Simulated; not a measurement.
# Cu4S8Y4, BLYP: a self-consistent calculation at fixed positions

Program: an electronic-structure code (development build), plane waves with its own PAW datasets. The cell is a slab in vacuum. It was generated, and needn't be a real material.

## Input

Lengths are in Å, energies in eV and positions fractional. Keys for the starting density, mixing and convergence are left out.

```yaml
crystal:
  lattice:
    - [6.297787, 0.0, 0.0]
    - [0.86045, -14.309984, 0.0]
    - [0.0, 0.0, 12.966874]
  atoms:
    - { symbol: Cu, position: [0.368726, 0.440242, 0.056593], spin: 1.0 }
    - { symbol: Cu, position: [0.901398, 0.030473, 0.09387], spin: -1.0 }
    - { symbol: Cu, position: [0.102455, 0.887652, 0.21522], spin: 1.0 }
    - { symbol: Cu, position: [0.636379, 0.492003, 0.237212], spin: -1.0 }
    - { symbol: S, position: [0.779986, 0.457344, 0.060926], spin: 0.0 }
    - { symbol: S, position: [0.223146, 0.017858, 0.091143], spin: 0.0 }
    - { symbol: S, position: [0.750957, 0.90206, 0.210138], spin: 0.0 }
    - { symbol: S, position: [0.245027, 0.470366, 0.229322], spin: 0.0 }
    - { symbol: "Y", position: [0.502907, 0.061279, 0.261027], spin: 0.0 }
    - { symbol: "Y", position: [0.004754, 0.322902, 0.187128], spin: 0.0 }
    - { symbol: "Y", position: [0.996916, 0.599292, 0.122195], spin: 0.0 }
    - { symbol: "Y", position: [0.504396, 0.853935, 0.042378], spin: 0.0 }
    - { symbol: S, position: [0.242536, 0.290723, 0.007988], spin: 0.0 }
    - { symbol: S, position: [0.719362, 0.167423, 0.127203], spin: 0.0 }
    - { symbol: S, position: [0.264271, 0.740085, 0.170986], spin: 0.0 }
    - { symbol: S, position: [0.787251, 0.620135, 0.296883], spin: 0.0 }
kpoints:
  mp_grid: { grid: [3, 2, 1], shift: [0.0, 0.0, 0.0] }
magnetization:
  spin_polarized: true
scf:
  occupations: { method: fermi_dirac }
hamiltonian:
  pseudopotentials: { kind: paw }
  xc: blyp
basis:
  ecutwfc: 420
```

## Result

- Free energy: -49244.6864 eV per cell, -3077.7929 eV per atom (its zero depends on the PAW datasets)
- Energy extrapolated to zero smearing: -49244.5299 eV per cell
- Valence electrons: 168
- k-points at the start of the run: 4
- Spin: collinear
- Total spin moment of the cell: about 0.0 μB

Electrons near each atom are the smooth valence density's integral over a sphere (radii in Å: Cu 1.40, S 1.32, Y 1.40). The spheres may overlap, only waves up to 11 Å⁻¹ are summed, and the values aren't ionic charges. The spin moments are the program's own, from other spheres that don't overlap.

| Atom | Electrons | Spin moment, μB |
|---|---|---|
| Cu 1 | 18.25 | 0.00 |
| Cu 2 | 18.77 | 0.00 |
| Cu 3 | 18.43 | 0.00 |
| Cu 4 | 18.38 | 0.00 |
| S 5 | 5.29 | 0.00 |
| S 6 | 5.46 | 0.00 |
| S 7 | 5.35 | 0.00 |
| S 8 | 5.33 | 0.00 |
| Y 9 | 8.72 | -0.04 |
| Y 10 | 8.71 | -0.01 |
| Y 11 | 8.86 | 0.00 |
| Y 12 | 8.68 | 0.05 |
| S 13 | 5.10 | 0.01 |
| S 14 | 5.25 | -0.01 |
| S 15 | 5.24 | 0.01 |
| S 16 | 5.21 | 0.00 |

Long-wave Fourier components of the smooth valence density, as its integral over the cell times exp(-iG·r), in electrons:

| h k l | d, Å | Re | Im |
|---|---|---|---|
| 0 1 0 | 14.310 | -4.90 | 1.01 |
| 0 0 1 | 12.967 | 82.6 | -115 |
| 0 1 1 | 9.609 | 7.20 | -5.43 |
| 0 1 -1 | 9.609 | -7.12 | -9.14 |
| 0 2 0 | 7.155 | 56.1 | 26.5 |
| 0 0 2 | 6.483 | -26.3 | -76.3 |
| 1 0 0 | 6.286 | 7.08 | 0.09 |
| 0 2 1 | 6.265 | 40.0 | -22.5 |
| 0 2 -1 | 6.265 | 11.1 | 59.5 |
| 0 1 2 | 5.906 | -2.01 | -20.8 |
| 0 1 -2 | 5.906 | 2.01 | -8.07 |
| 1 1 0 | 5.887 | 24.3 | 6.55 |
| 1 0 1 | 5.657 | 12.0 | -18.9 |
| 1 0 -1 | 5.657 | -1.58 | 0.98 |

This state isn't known to be the ground state.
